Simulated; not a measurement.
# TiRb2Cl6, a composed functional: a self-consistent calculation at fixed positions

Program: an electronic-structure code (development build), plane waves with its own PAW datasets. The cell is a slab in vacuum. It was generated, and needn't be a real material.

## Input

Lengths are in Å, energies in eV and positions fractional. Keys for the starting density, mixing and convergence are left out.

```yaml
crystal:
  lattice:
    - [7.109429, 0.0, 0.0]
    - [-3.667209, -6.102318, 0.0]
    - [0.0, 0.0, 14.70088]
  atoms:
    - { symbol: Ti, position: [0.822963, 0.161054, 0.189723] }
    - { symbol: Rb, position: [0.463748, 0.457242, 0.293251] }
    - { symbol: Rb, position: [0.14871, 0.822128, 0.091388] }
    - { symbol: Cl, position: [0.675813, 0.312915, 0.104565] }
    - { symbol: Cl, position: [0.964997, 0.438565, 0.281779] }
    - { symbol: Cl, position: [0.964741, 0.975941, 0.2899] }
    - { symbol: Cl, position: [0.670011, 0.829904, 0.100352] }
    - { symbol: Cl, position: [0.491387, 0.974399, 0.283261] }
    - { symbol: Cl, position: [0.154743, 0.317838, 0.102791] }
kpoints:
  mp_grid: { grid: [3, 3, 1], shift: [0.0, 0.5, 0.0] }
magnetization:
  spin_polarized: true
scf:
  occupations: { method: cold, width: 0.0194 }
hamiltonian:
  pseudopotentials: { kind: paw }
  xc: { exchange: r2scan, correlation: pbe }
basis:
  ecutwfc: 500
```

## Result

- Free energy: -15579.7306 eV per cell, -1731.0812 eV per atom (its zero depends on the PAW datasets)
- Energy extrapolated to zero smearing: -15579.7306 eV per cell
- Valence electrons: 72
- k-points at the start of the run: 5
- Spin: collinear, with every site's spin moment under 0.01 μB

Electrons near each atom are the smooth valence density's integral over a sphere (radii in Å: Ti 1.40, Rb 1.40, Cl 1.28). The spheres may overlap, only waves up to 11 Å⁻¹ are summed, and the values aren't ionic charges.

| Atom | Electrons |
|---|---|
| Ti 1 | 11.02 |
| Rb 2 | 7.45 |
| Rb 3 | 7.45 |
| Cl 4 | 6.30 |
| Cl 5 | 6.32 |
| Cl 6 | 6.24 |
| Cl 7 | 6.26 |
| Cl 8 | 6.25 |
| Cl 9 | 6.26 |

Long-wave Fourier components of the smooth valence density, as its integral over the cell times exp(-iG·r), in electrons:

| h k l | d, Å | Re | Im |
|---|---|---|---|
| 0 0 1 | 14.701 | 21.1 | -56.1 |
| 0 0 2 | 7.350 | -23.1 | -20.5 |
| 1 -1 0 | 6.192 | -4.93 | 9.96 |
| 0 1 0 | 6.102 | 6.28 | -10.2 |
| 1 0 0 | 6.094 | 5.33 | 9.84 |
| 1 -1 1 | 5.707 | 5.96 | 6.50 |
| 1 -1 -1 | 5.707 | -12.9 | -1.99 |
| 0 1 1 | 5.636 | -6.88 | -6.91 |
| 0 1 -1 | 5.636 | 13.1 | 3.25 |
| 1 0 1 | 5.629 | 12.9 | -0.97 |
| 1 0 -1 | 5.629 | -5.52 | 6.99 |
| 0 0 3 | 4.900 | -0.58 | -0.36 |
| 1 -1 2 | 4.736 | 7.29 | -2.22 |
| 1 -1 -2 | 4.736 | -1.73 | -13.2 |

This state isn't known to be the ground state.
